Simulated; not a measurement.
# Mn2Cs2C6N6, PBE: a self-consistent calculation at fixed positions

Program: an electronic-structure code (development build), plane waves with its own PAW datasets. The cell is strained, with displaced atoms. It was generated, and needn't be a real material.

## Input

Lengths are in Å, energies in eV and positions fractional. Keys for the starting density, mixing and convergence are left out.

```yaml
crystal:
  lattice:
    - [0.025433, 5.37336, 5.439906]
    - [5.407209, -0.024478, 5.489817]
    - [5.348974, 5.365037, 0.033756]
  atoms:
    - { symbol: Mn, position: [0.999215, 0.000553, 0.003364] }
    - { symbol: Mn, position: [0.498015, 0.503713, 0.495859] }
    - { symbol: Cs, position: [0.251262, 0.244723, 0.251602] }
    - { symbol: Cs, position: [0.746744, 0.751064, 0.753752] }
    - { symbol: C, position: [0.687205, 0.317785, 0.317396] }
    - { symbol: C, position: [0.322401, 0.686062, 0.312962] }
    - { symbol: C, position: [0.316911, 0.682837, 0.682455] }
    - { symbol: C, position: [0.675051, 0.319547, 0.685988] }
    - { symbol: C, position: [0.310491, 0.322152, 0.682563] }
    - { symbol: C, position: [0.67891, 0.682658, 0.322575] }
    - { symbol: "N", position: [0.791436, 0.200414, 0.214988] }
    - { symbol: "N", position: [0.210957, 0.793876, 0.206734] }
    - { symbol: "N", position: [0.208491, 0.793119, 0.792808] }
    - { symbol: "N", position: [0.795491, 0.199922, 0.794184] }
    - { symbol: "N", position: [0.210336, 0.212241, 0.785333] }
    - { symbol: "N", position: [0.787946, 0.789635, 0.210984] }
kpoints:
  mp_grid: { grid: [3, 3, 3], shift: [0.0, 0.5, 0.5] }
magnetization:
  spin_polarized: false
scf:
  occupations: { method: fermi_dirac }
  lower_state_search: "off"
hamiltonian:
  pseudopotentials: { kind: paw }
  xc: pbe
basis:
  ecutwfc: 420
```

## Result

- Free energy: -22948.5354 eV per cell, -1434.2835 eV per atom (its zero depends on the PAW datasets)
- Energy extrapolated to zero smearing: -22948.3715 eV per cell
- Valence electrons: 102
- k-points at the start of the run: 14
- Spin: not polarised

Electrons near each atom are the smooth valence density's integral over a sphere (radii in Å: Mn 1.40, Cs 1.40, C 1.06, N 1.02). The spheres may overlap, only waves up to 11 Å⁻¹ are summed, and the values aren't ionic charges.

| Atom | Electrons |
|---|---|
| Mn 1 | 14.04 |
| Mn 2 | 15.82 |
| Cs 3 | 6.67 |
| Cs 4 | 6.67 |
| C 5 | 4.56 |
| C 6 | 4.62 |
| C 7 | 4.55 |
| C 8 | 4.36 |
| C 9 | 4.68 |
| C 10 | 4.58 |
| N 11 | 5.28 |
| N 12 | 5.30 |
| N 13 | 5.27 |
| N 14 | 5.16 |
| N 15 | 5.35 |
| N 16 | 5.28 |

Long-wave Fourier components of the smooth valence density, as its integral over the cell times exp(-iG·r), in electrons:

| h k l | d, Å | Re | Im |
|---|---|---|---|
| 0 1 0 | 6.284 | -1.05 | 0.48 |
| 1 1 1 | 6.246 | -2.06 | -0.41 |
| 1 0 0 | 6.207 | -2.03 | -0.22 |
| 0 0 1 | 6.194 | -1.78 | -0.65 |
| 1 1 0 | 5.447 | 33.2 | -0.42 |
| 1 0 1 | 5.381 | 33.4 | 0.53 |
| 0 1 1 | 5.365 | 33.3 | -0.30 |
| 1 2 1 | 3.852 | 25.0 | -0.27 |
| 0 1 -1 | 3.834 | 24.7 | 0.27 |
| 2 1 1 | 3.823 | 24.7 | -0.02 |
| 1 -1 0 | 3.811 | 25.0 | 1.18 |
| 1 0 -1 | 3.793 | 24.3 | -0.02 |
| 1 1 2 | 3.788 | 24.6 | 0.30 |
| 1 2 0 | 3.295 | 0.20 | 0.66 |

This state isn't known to be the ground state.
